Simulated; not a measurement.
# Rh4Be2, a composed functional: a self-consistent calculation at fixed positions

Program: an electronic-structure code (development build), plane waves with its own PAW datasets. The cell is a known structure type with other elements put in, at an estimated volume. It was generated, and needn't be a real material.

## Input

Lengths are in Å, energies in eV and positions fractional. Keys for the starting density, mixing and convergence are left out.

```yaml
crystal:
  lattice:
    - [0.0, 3.225907, 3.225907]
    - [3.225907, 0.0, 3.225907]
    - [3.225907, 3.225907, 0.0]
  atoms:
    - { symbol: Rh, position: [0.625, 0.625, 0.625] }
    - { symbol: Rh, position: [0.125, 0.625, 0.625] }
    - { symbol: Rh, position: [0.625, 0.625, 0.125] }
    - { symbol: Rh, position: [0.625, 0.125, 0.625] }
    - { symbol: Be, position: [0.0, 0.0, 0.0] }
    - { symbol: Be, position: [0.25, 0.25, 0.25] }
kpoints:
  mp_grid: { grid: [3, 3, 3], shift: [0, 0, 0] }
magnetization:
  spin_polarized: false
scf:
  occupations: { method: methfessel_paxton, width: 0.0699 }
hamiltonian:
  pseudopotentials: { kind: paw }
  xc: { exchange: pbesol, correlation: pbesol, exx: { coeff: 0.204 } }
basis:
  ecutwfc: 420
```

## Result

The hybrid ran on the mesh above. Its free energy and density were then corrected to a 5×5×5 mesh, by adding the change that a PBEsol run showed between the two meshes.

- Free energy: -25594.4597 eV per cell, -4265.7433 eV per atom (its zero depends on the PAW datasets)
- Valence electrons: 72
- k-points at the start of the run: 4
- Spin: not polarised

Electrons near each atom are the smooth valence density's integral over a sphere (radii in Å: Rh 1.40, Be 1.31). The spheres may overlap, only waves up to 11 Å⁻¹ are summed, and the values aren't ionic charges.

| Atom | Electrons |
|---|---|
| Rh 1 | 17.64 |
| Rh 2 | 17.64 |
| Rh 3 | 17.64 |
| Rh 4 | 17.64 |
| Be 5 | 1.78 |
| Be 6 | 1.78 |

Long-wave Fourier components of the smooth valence density, as its integral over the cell times exp(-iG·r), in electrons:

| h k l | d, Å | Re | Im |
|---|---|---|---|
| 0 0 1 | 3.725 | -16.8 | 16.8 |
| 0 1 0 | 3.725 | -16.8 | 16.8 |
| 1 0 0 | 3.725 | -16.8 | 16.8 |
| 1 1 1 | 3.725 | -16.8 | -16.8 |
| 0 1 -1 | 2.281 | 0.12 | 0.00 |
| 1 0 -1 | 2.281 | 0.12 | 0.00 |
| 1 1 2 | 2.281 | 0.12 | 0.00 |
| 1 2 1 | 2.281 | 0.12 | 0.00 |
| 1 -1 0 | 2.281 | 0.12 | 0.00 |
| 2 1 1 | 2.281 | 0.12 | 0.00 |
| 0 1 2 | 1.945 | 9.01 | 9.01 |
| 0 2 1 | 1.945 | 9.01 | 9.01 |
| 1 0 2 | 1.945 | 9.01 | 9.01 |
| 1 1 -1 | 1.945 | 9.01 | -9.01 |

This state isn't known to be the ground state.
